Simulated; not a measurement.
# CdCl2, a composed functional: a self-consistent calculation at fixed positions

Program: an electronic-structure code (development build), plane waves with its own PAW datasets. The cell matches entry 1011332 of the Crystallography Open Database, at 0.993 times its volume per atom.

## Input

Lengths are in Å, energies in eV and positions fractional. Keys for the starting density, mixing and convergence are left out.

```yaml
crystal:
  lattice:
    - [1.189044, -3.656249, 0.0]
    - [0.0, 2.021466, -3.270424]
    - [6.215905, 0.0, 0.0]
  atoms:
    - { symbol: Cd, position: [0.0, 0.0, 0.0] }
    - { symbol: Cl, position: [0.5, 0.75, 0.75] }
    - { symbol: Cl, position: [0.5, 0.25, 0.25] }
kpoints:
  mp_grid: { grid: [4, 4, 2], shift: [0, 0, 0] }
magnetization:
  spin_polarized: false
scf:
  occupations: { method: fermi_dirac, width: 0.0373 }
hamiltonian:
  pseudopotentials: { kind: paw }
  xc:
    exchange: pbe
    correlation: pbe
    exx: { coeff: 0.234, omega: 0.107 }
basis:
  ecutwfc: 420
```

## Result

The hybrid ran on the mesh above. Its free energy and density were then corrected to a 6×6×3 mesh, by adding the change that a PBE run showed between the two meshes.

- Free energy: -10421.6713 eV per cell, -3473.8904 eV per atom (its zero depends on the PAW datasets)
- Valence electrons: 34
- k-points at the start of the run: 14
- Spin: not polarised

Electrons near each atom are the smooth valence density's integral over a sphere (radii in Å: Cd 1.40, Cl 1.28). The spheres may overlap, only waves up to 11 Å⁻¹ are summed, and the values aren't ionic charges.

| Atom | Electrons |
|---|---|
| Cd 1 | 18.55 |
| Cl 2 | 6.23 |
| Cl 3 | 6.23 |

Long-wave Fourier components of the smooth valence density, as its integral over the cell times exp(-iG·r), in electrons:

| h k l | d, Å | Re | Im |
|---|---|---|---|
| 0 0 1 | 5.806 | 17.5 | 0.00 |
| 0 1 0 | 3.270 | 14.1 | 0.00 |
| 1 0 1 | 3.270 | 14.1 | 0.00 |
| 1 -1 0 | 3.270 | 14.1 | 0.00 |
| 1 -1 1 | 3.110 | 6.34 | 0.00 |
| 0 1 1 | 3.110 | 6.34 | 0.00 |
| 1 0 0 | 3.110 | 6.34 | 0.00 |
| 0 0 2 | 2.903 | 6.52 | 0.00 |
| 1 0 2 | 2.645 | 18.0 | 0.00 |
| 0 1 -1 | 2.645 | 18.0 | 0.00 |
| 1 -1 -1 | 2.645 | 18.0 | 0.00 |
| 1 -1 2 | 2.407 | 11.3 | 0.00 |
| 0 1 2 | 2.407 | 11.3 | 0.00 |
| 1 0 -1 | 2.407 | 11.3 | 0.00 |

This state isn't known to be the ground state.
